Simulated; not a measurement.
# Se4HgIn2, PBE: a self-consistent calculation at fixed positions

Program: an electronic-structure code (development build), plane waves with its own PAW datasets. The cell is a slab in vacuum. It was generated, and needn't be a real material.

## Input

Lengths are in Å, energies in eV and positions fractional. Keys for the starting density, mixing and convergence are left out.

```yaml
crystal:
  lattice:
    - [5.788673, 0.0, 0.0]
    - [-0.022669, -5.814712, 0.0]
    - [0.0, 0.0, 16.6151]
  atoms:
    - { symbol: Se, position: [0.465998, 0.44018, 0.042017] }
    - { symbol: Se, position: [0.426605, 0.905375, 0.243115] }
    - { symbol: Se, position: [0.892634, 0.918087, 0.031057] }
    - { symbol: Se, position: [0.986412, 0.427972, 0.230934] }
    - { symbol: Hg, position: [0.208812, 0.189089, 0.135455] }
    - { symbol: In, position: [0.701295, 0.21481, 0.327888] }
    - { symbol: In, position: [0.702987, 0.715997, 0.137176] }
kpoints:
  mp_grid: { grid: [3, 3, 1], shift: [0.5, 0.0, 0.0] }
magnetization:
  spin_polarized: false
scf:
  occupations: { method: fermi_dirac }
  lower_state_search: "off"
hamiltonian:
  pseudopotentials: { kind: paw }
  xc: pbe
basis:
  ecutwfc: 420
```

## Result

- Free energy: -46885.2353 eV per cell, -6697.8908 eV per atom (its zero depends on the PAW datasets)
- Energy extrapolated to zero smearing: -46885.1244 eV per cell
- Valence electrons: 110
- k-points at the start of the run: 5
- Spin: not polarised

Electrons near each atom are the smooth valence density's integral over a sphere (radii in Å: Se 1.40, Hg 1.40, In 1.40). The spheres may overlap, only waves up to 11 Å⁻¹ are summed, and the values aren't ionic charges.

| Atom | Electrons |
|---|---|
| Se 1 | 14.82 |
| Se 2 | 14.92 |
| Se 3 | 14.86 |
| Se 4 | 15.03 |
| Hg 5 | 18.60 |
| In 6 | 11.31 |
| In 7 | 11.53 |

Long-wave Fourier components of the smooth valence density, as its integral over the cell times exp(-iG·r), in electrons:

| h k l | d, Å | Re | Im |
|---|---|---|---|
| 0 0 1 | 16.615 | 48.6 | -74.1 |
| 0 0 2 | 8.308 | -13.6 | -38.6 |
| 0 1 0 | 5.815 | 4.66 | -12.5 |
| 1 0 0 | 5.789 | -3.36 | 4.66 |
| 0 0 3 | 5.538 | 2.14 | -4.60 |
| 0 1 1 | 5.488 | -11.4 | -0.57 |
| 0 1 -1 | 5.488 | 11.4 | 5.77 |
| 1 0 1 | 5.466 | 1.12 | -1.33 |
| 1 0 -1 | 5.466 | 0.91 | -5.38 |
| 0 1 2 | 4.764 | 1.08 | 7.65 |
| 0 1 -2 | 4.764 | -3.11 | 4.39 |
| 1 0 2 | 4.749 | -13.5 | 2.19 |
| 1 0 -2 | 4.749 | 11.3 | 8.73 |
| 0 0 4 | 4.154 | 12.2 | -14.0 |

This state isn't known to be the ground state.
